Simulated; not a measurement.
# H2O9PbNb2, a composed functional: a self-consistent calculation at fixed positions

Program: an electronic-structure code (development build), plane waves with its own PAW datasets. The cell is a known structure type with other elements put in, at an estimated volume. It was generated, and needn't be a real material.

## Input

Lengths are in Å, energies in eV and positions fractional. Keys for the starting density, mixing and convergence are left out.

```yaml
crystal:
  lattice:
    - [-2.477518, 2.48248, 0.0]
    - [2.477518, 0.0, 11.51694]
    - [2.477518, 2.48248, 0.0]
  atoms:
    - { symbol: H, position: [0.202, 0.404, 0.798] }
    - { symbol: H, position: [0.798, 0.596, 0.202] }
    - { symbol: O, position: [0.25, 0.5, 0.25] }
    - { symbol: O, position: [0.5, 0.0, 0.5] }
    - { symbol: Pb, position: [0.0, 0.0, 0.0] }
    - { symbol: O, position: [0.088, 0.176, 0.412] }
    - { symbol: O, position: [0.412, 0.824, 0.088] }
    - { symbol: Nb, position: [0.412, 0.824, 0.588] }
    - { symbol: Nb, position: [0.588, 0.176, 0.412] }
    - { symbol: O, position: [0.324, 0.648, 0.676] }
    - { symbol: O, position: [0.676, 0.352, 0.324] }
    - { symbol: O, position: [0.912, 0.824, 0.588] }
    - { symbol: O, position: [0.588, 0.176, 0.912] }
    - { symbol: O, position: [0.75, 0.5, 0.75] }
kpoints:
  mp_grid: { grid: [5, 2, 5], shift: [0.5, 0.5, 0.5] }
magnetization:
  spin_polarized: false
scf:
  occupations: { method: fermi_dirac }
  lower_state_search: "off"
hamiltonian:
  pseudopotentials: { kind: paw }
  xc: { exchange: { b88: 0.76, pbe: 0.24 }, correlation: pbe }
basis:
  ecutwfc: 420
```

## Result

- Free energy: -26191.0211 eV per cell, -1870.7872 eV per atom (its zero depends on the PAW datasets)
- Energy extrapolated to zero smearing: -26190.8898 eV per cell
- Valence electrons: 96
- k-points at the start of the run: 15
- Spin: not polarised

Electrons near each atom are the smooth valence density's integral over a sphere (radii in Å: H 0.66, O 0.95, Pb 1.40, Nb 1.40). The spheres may overlap, only waves up to 11 Å⁻¹ are summed, and the values aren't ionic charges.

| Atom | Electrons |
|---|---|
| H 1 | 0.31 |
| H 2 | 0.31 |
| O 3 | 5.09 |
| O 4 | 5.86 |
| Pb 5 | 12.06 |
| O 6 | 6.12 |
| O 7 | 6.12 |
| Nb 8 | 14.06 |
| Nb 9 | 14.06 |
| O 10 | 5.40 |
| O 11 | 5.40 |
| O 12 | 6.12 |
| O 13 | 6.12 |
| O 14 | 5.09 |

Long-wave Fourier components of the smooth valence density, as its integral over the cell times exp(-iG·r), in electrons:

| h k l | d, Å | Re | Im |
|---|---|---|---|
| 0 1 0 | 11.517 | 20.3 | 0.00 |
| 0 2 0 | 5.758 | -0.55 | 0.00 |
| 0 3 0 | 3.839 | -22.3 | 0.00 |
| 0 0 1 | 3.467 | -13.5 | 0.00 |
| 0 1 1 | 3.467 | -13.5 | 0.00 |
| 1 0 0 | 3.467 | -13.5 | 0.00 |
| 1 -1 0 | 3.467 | -13.5 | 0.00 |
| 0 1 -1 | 3.190 | 12.8 | 0.00 |
| 0 2 1 | 3.190 | 12.8 | 0.00 |
| 1 1 0 | 3.190 | 12.8 | 0.00 |
| 1 -2 0 | 3.190 | 12.8 | 0.00 |
| 0 4 0 | 2.879 | 3.21 | 0.00 |
| 0 2 -1 | 2.791 | 8.89 | 0.00 |
| 0 3 1 | 2.791 | 8.89 | 0.00 |

This state isn't known to be the ground state.
